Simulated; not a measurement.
# Dy2Ag4In2, r2SCAN: a self-consistent calculation at fixed positions

Program: an electronic-structure code (development build), plane waves with its own PAW datasets. The cell matches entry 1509789 of the Crystallography Open Database, at 1.000 times its volume per atom.

## Input

Lengths are in Å, energies in eV and positions fractional. Keys for the starting density, mixing and convergence are left out.

```yaml
crystal:
  lattice:
    - [0.0, 6.87117005, 6.87117005]
    - [3.43558502, 0.0, 3.43558502]
    - [3.43558502, 3.43558502, 0.0]
  atoms:
    - { symbol: Dy, position: [0.0, 0.0, 0.0], spin: 5.0 }
    - { symbol: Dy, position: [0.5, 0.0, 0.0], spin: -5.0 }
    - { symbol: Ag, position: [0.125, 0.25, 0.25] }
    - { symbol: Ag, position: [0.625, 0.25, 0.25] }
    - { symbol: Ag, position: [0.375, 0.75, 0.75] }
    - { symbol: Ag, position: [0.875, 0.75, 0.75] }
    - { symbol: In, position: [0.25, 0.5, 0.5] }
    - { symbol: In, position: [0.75, 0.5, 0.5] }
  symmetry: { detect: false, time_reversal: true }
kpoints:
  mp_grid: { grid: [3, 5, 5], shift: [0.0, 0.5, 0.5] }
magnetization:
  spin_polarized: true
scf:
  occupations: { method: gaussian, width: 0.039 }
  lower_state_search: "off"
hamiltonian:
  pseudopotentials: { kind: paw }
  xc: r2scan
basis:
  ecutwfc: 500
```

## Result

- Free energy: -62878.7787 eV per cell, -7859.8473 eV per atom (its zero depends on the PAW datasets)
- Energy extrapolated to zero smearing: -62878.7753 eV per cell
- Valence electrons: 142
- k-points at the start of the run: 38
- Spin: collinear
- Total spin moment of the cell: about 0.0 μB

Electrons near each atom are the smooth valence density's integral over a sphere (radii in Å: Dy 1.40, Ag 1.40, In 1.40). The spheres may overlap, only waves up to 11 Å⁻¹ are summed, and the values aren't ionic charges. The spin moments are the program's own, from other spheres that don't overlap.

| Atom | Electrons | Spin moment, μB |
|---|---|---|
| Dy 1 | 17.83 | 4.82 |
| Dy 2 | 17.83 | -4.82 |
| Ag 3 | 18.19 | 0.00 |
| Ag 4 | 18.19 | 0.00 |
| Ag 5 | 18.19 | 0.00 |
| Ag 6 | 18.19 | 0.00 |
| In 7 | 11.54 | 0.00 |
| In 8 | 11.54 | 0.00 |

Long-wave Fourier components of the smooth valence density, as its integral over the cell times exp(-iG·r), in electrons:

| h k l | d, Å | Re | Im |
|---|---|---|---|
| 2 0 0 | 3.967 | 11.0 | 0.00 |
| 2 1 1 | 3.967 | 11.0 | 0.00 |
| 0 0 1 | 3.967 | 11.1 | 0.00 |
| 0 1 0 | 3.967 | 11.1 | 0.00 |
| 2 0 1 | 3.436 | -11.0 | 0.00 |
| 2 1 0 | 3.436 | -11.0 | 0.00 |
| 0 1 1 | 3.436 | -11.0 | 0.00 |
| 4 1 1 | 2.429 | 75.2 | 0.00 |
| 2 0 -1 | 2.429 | 75.3 | 0.00 |
| 2 -1 0 | 2.429 | 75.3 | 0.00 |
| 0 1 -1 | 2.429 | 75.3 | 0.00 |
| 2 1 2 | 2.429 | 75.3 | 0.00 |
| 2 2 1 | 2.429 | 75.3 | 0.00 |
| 4 0 1 | 2.072 | 8.00 | 0.00 |

This state isn't known to be the ground state. An open f shell has many self-consistent states, and a run often ends in a higher one.
